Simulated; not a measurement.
# Ni6Zn2Si4, r2SCAN: a self-consistent calculation at fixed positions

Program: an electronic-structure code (development build), plane waves with its own PAW datasets. The cell is a known structure type with other elements put in, then strained and with its atoms displaced. It was generated, and needn't be a real material.

## Input

Lengths are in Å, energies in eV and positions fractional. Keys for the starting density, mixing and convergence are left out.

```yaml
crystal:
  lattice:
    - [-0.002905, 3.285298, 0.065804]
    - [5.243634, -1.647425, 0.046198]
    - [1.652266, -0.19, -9.429507]
  atoms:
    - { symbol: Ni, position: [0.217781, 0.425129, 0.755095] }
    - { symbol: Ni, position: [0.756084, 0.57364, 0.249018] }
    - { symbol: Ni, position: [0.471972, 0.994142, 0.71265] }
    - { symbol: Ni, position: [0.4926, 0.979964, 0.293505] }
    - { symbol: Ni, position: [0.638976, 0.30048, 0.976636] }
    - { symbol: Ni, position: [0.364112, 0.718334, 0.012557] }
    - { symbol: Zn, position: [0.127877, 0.291635, 0.471558] }
    - { symbol: Zn, position: [0.849601, 0.724457, 0.517335] }
    - { symbol: Si, position: [0.155595, 0.307172, 0.186893] }
    - { symbol: Si, position: [0.841612, 0.700064, 0.801163] }
    - { symbol: Si, position: [0.045219, 0.049583, 0.882029] }
    - { symbol: Si, position: [0.983644, 0.96348, 0.122313] }
kpoints:
  mp_grid: { grid: [6, 4, 2], shift: [0.0, 0.0, 0.0] }
magnetization:
  spin_polarized: false
scf:
  occupations: { method: fermi_dirac }
  lower_state_search: "off"
hamiltonian:
  pseudopotentials: { kind: paw }
  xc: r2scan
basis:
  ecutwfc: 500
```

## Result

- Free energy: -44278.4642 eV per cell, -3689.8720 eV per atom (its zero depends on the PAW datasets)
- Energy extrapolated to zero smearing: -44278.3870 eV per cell
- Valence electrons: 148
- k-points at the start of the run: 28
- Spin: not polarised

Electrons near each atom are the smooth valence density's integral over a sphere (radii in Å: Ni 1.38, Zn 1.40, Si 1.40). The spheres may overlap, only waves up to 11 Å⁻¹ are summed, and the values aren't ionic charges.

| Atom | Electrons |
|---|---|
| Ni 1 | 17.91 |
| Ni 2 | 17.85 |
| Ni 3 | 17.77 |
| Ni 4 | 17.69 |
| Ni 5 | 17.84 |
| Ni 6 | 17.78 |
| Zn 7 | 10.96 |
| Zn 8 | 10.99 |
| Si 9 | 4.05 |
| Si 10 | 4.05 |
| Si 11 | 4.35 |
| Si 12 | 4.33 |

Long-wave Fourier components of the smooth valence density, as its integral over the cell times exp(-iG·r), in electrons:

| h k l | d, Å | Re | Im |
|---|---|---|---|
| 0 0 1 | 9.448 | 11.4 | 0.56 |
| 0 1 0 | 5.177 | -6.01 | 3.07 |
| 0 1 1 | 4.876 | 3.43 | -0.78 |
| 0 0 2 | 4.724 | -12.6 | 5.10 |
| 0 1 -1 | 4.265 | -22.5 | -0.96 |
| 0 1 2 | 3.801 | 0.79 | -1.90 |
| 0 1 -2 | 3.244 | -18.8 | 0.32 |
| 0 0 3 | 3.149 | 24.2 | -0.21 |
| 1 0 0 | 3.134 | -27.6 | -2.11 |
| 1 -1 0 | 3.125 | -19.5 | 0.32 |
| 1 -1 -1 | 3.046 | 0.15 | 1.18 |
| 1 0 1 | 2.983 | 3.76 | 0.59 |
| 1 0 -1 | 2.966 | -42.4 | -1.72 |
| 0 1 3 | 2.901 | 6.16 | 0.90 |

This state isn't known to be the ground state.
